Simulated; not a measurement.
# Cr8As6, PBE: a self-consistent calculation at fixed positions

Program: an electronic-structure code (development build), plane waves with its own PAW datasets. The cell is strained, with displaced atoms. It was generated, and needn't be a real material.

## Input

Lengths are in Å, energies in eV and positions fractional. Keys for the starting density, mixing and convergence are left out.

```yaml
crystal:
  lattice:
    - [-0.055923, 3.541806, -0.013892]
    - [6.70678, -1.874855, 0.157467]
    - [1.784582, 0.004649, -9.049511]
  atoms:
    - { symbol: Cr, position: [0.655734, 0.320667, 0.559861] }
    - { symbol: As, position: [0.829462, 0.644441, 0.650323] }
    - { symbol: Cr, position: [0.421604, 0.869554, 0.717965] }
    - { symbol: As, position: [0.373352, 0.729196, 0.979756] }
    - { symbol: Cr, position: [0.011871, 0.008231, 0.498109] }
    - { symbol: Cr, position: [0.564608, 0.13262, 0.285198] }
    - { symbol: As, position: [0.639874, 0.282767, 0.014889] }
    - { symbol: Cr, position: [0.368979, 0.717169, 0.445935] }
    - { symbol: As, position: [0.930147, 0.868938, 0.275259] }
    - { symbol: As, position: [0.196477, 0.38143, 0.346551] }
    - { symbol: As, position: [0.05939, 0.124868, 0.742061] }
    - { symbol: Cr, position: [0.004446, 0.994933, 0.995757] }
    - { symbol: Cr, position: [0.209439, 0.44424, 0.828857] }
    - { symbol: Cr, position: [0.777882, 0.5784, 0.160147] }
kpoints:
  mp_grid: { grid: [5, 3, 2], shift: [0.0, 0.0, 0.5] }
magnetization:
  spin_polarized: false
scf:
  occupations: { method: fermi_dirac }
  lower_state_search: "off"
hamiltonian:
  pseudopotentials: { kind: paw }
  xc: pbe
basis:
  ecutwfc: 420
```

## Result

- Free energy: -56157.8185 eV per cell, -4011.2727 eV per atom (its zero depends on the PAW datasets)
- Energy extrapolated to zero smearing: -56157.4180 eV per cell
- Valence electrons: 202
- k-points at the start of the run: 15
- Spin: not polarised

Electrons near each atom are the smooth valence density's integral over a sphere (radii in Å: Cr 1.40, As 1.40). The spheres may overlap, only waves up to 11 Å⁻¹ are summed, and the values aren't ionic charges.

| Atom | Electrons |
|---|---|
| Cr 1 | 13.31 |
| As 2 | 14.47 |
| Cr 3 | 13.65 |
| As 4 | 14.34 |
| Cr 5 | 13.64 |
| Cr 6 | 13.51 |
| As 7 | 14.20 |
| Cr 8 | 13.51 |
| As 9 | 14.58 |
| As 10 | 14.31 |
| As 11 | 14.51 |
| Cr 12 | 13.45 |
| Cr 13 | 13.42 |
| Cr 14 | 13.45 |

Long-wave Fourier components of the smooth valence density, as its integral over the cell times exp(-iG·r), in electrons:

| h k l | d, Å | Re | Im |
|---|---|---|---|
| 0 0 1 | 9.087 | -8.17 | 1.65 |
| 0 1 0 | 6.579 | 7.43 | 4.30 |
| 0 1 1 | 5.824 | -4.33 | -0.52 |
| 0 1 -1 | 4.942 | -2.71 | -0.71 |
| 0 0 2 | 4.544 | 0.09 | 3.18 |
| 0 1 2 | 4.080 | 7.25 | 4.23 |
| 0 1 -2 | 3.471 | -9.36 | -2.70 |
| 1 -1 0 | 3.447 | 9.67 | -1.48 |
| 1 0 0 | 3.392 | 7.84 | -0.16 |
| 0 2 0 | 3.290 | -6.75 | 3.29 |
| 0 2 1 | 3.278 | 5.24 | -1.76 |
| 1 -1 -1 | 3.264 | 8.17 | 2.74 |
| 1 0 1 | 3.232 | 10.3 | 3.48 |
| 1 -1 1 | 3.183 | -15.6 | -1.78 |

This state isn't known to be the ground state.
